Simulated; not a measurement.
# Fe2Ge2, PBE with spin-orbit coupling: a self-consistent calculation at fixed positions

Program: an electronic-structure code (development build), plane waves with its own PAW datasets. The cell is a known structure type with other elements put in, at an estimated volume. It was generated, and needn't be a real material.

## Input

Lengths are in Å, energies in eV and positions fractional. Keys for the starting density, mixing and convergence are left out.

```yaml
crystal:
  lattice:
    - [0.0, 3.06710837, 3.06710837]
    - [3.06710837, 0.0, 3.06710837]
    - [3.06710837, 3.06710837, 0.0]
  atoms:
    - { symbol: Fe, position: [0.0, 0.0, 0.0], spin: 3.51, spin_axis: [0.0, 0.0, 1.0] }
    - { symbol: Fe, position: [0.25, 0.25, 0.25], spin: 3.51, spin_axis: [0.86603, 0.0, -0.5] }
    - { symbol: Ge, position: [0.5, 0.5, 0.5] }
    - { symbol: Ge, position: [0.75, 0.75, 0.75] }
kpoints:
  mp_grid: { grid: [5, 5, 5], shift: [0.0, 0.0, 0.0] }
magnetization:
  noncollinear: true
  spin_orbit: true
scf:
  occupations: { method: cold, width: 0.0389 }
hamiltonian:
  pseudopotentials: { kind: paw_fr }
  xc: pbe
basis:
  ecutwfc: 420
```

## Result

The moments were held by a constraint that the input above leaves out: spin_locking {"lock_directions": true}.

- Free energy: -17549.8265 eV per cell, -4387.4566 eV per atom (its zero depends on the PAW datasets)
- Energy extrapolated to zero smearing: -17549.8253 eV per cell
- Valence electrons: 60
- k-points at the start of the run: 75
- Spin: spinor wavefunctions
- Total spin moment of the cell: about (1.6, 0.0, 0.9) μB

Electrons near each atom are the smooth valence density's integral over a sphere (radii in Å: Fe 1.40, Ge 1.40). The spheres may overlap, only waves up to 11 Å⁻¹ are summed, and the values aren't ionic charges. The spin moments are the program's own, under a smooth weight round each atom that overlaps its neighbours', so an atom can show some of a neighbour's spin and they needn't add up to the total.

| Atom | Electrons | Spin moment (x, y, z), μB |
|---|---|---|
| Fe 1 | 15.54 | 0.00, 0.00, 1.92 |
| Fe 2 | 15.54 | 1.66, 0.00, -0.96 |
| Ge 3 | 13.09 | -0.04, 0.00, 0.01 |
| Ge 4 | 13.09 | -0.01, 0.00, -0.04 |

Long-wave Fourier components of the smooth valence density, as its integral over the cell times exp(-iG·r), in electrons:

| h k l | d, Å | Re | Im |
|---|---|---|---|
| 0 0 1 | 3.542 | 1.93 | -1.93 |
| 0 1 0 | 3.542 | 1.93 | -1.93 |
| 1 0 0 | 3.542 | 1.93 | -1.93 |
| 1 1 1 | 3.542 | 1.93 | 1.93 |
| 0 1 -1 | 2.169 | 33.6 | 0.00 |
| 1 0 -1 | 2.169 | 33.6 | 0.00 |
| 1 1 2 | 2.169 | 33.6 | 0.00 |
| 1 2 1 | 2.169 | 33.6 | 0.00 |
| 1 -1 0 | 2.169 | 33.6 | 0.00 |
| 2 1 1 | 2.169 | 33.6 | 0.00 |
| 1 1 -1 | 1.849 | 0.92 | -0.91 |
| 1 2 0 | 1.849 | 0.92 | 0.92 |
| 2 1 0 | 1.849 | 0.92 | 0.91 |
| 2 2 1 | 1.849 | 0.92 | -0.92 |
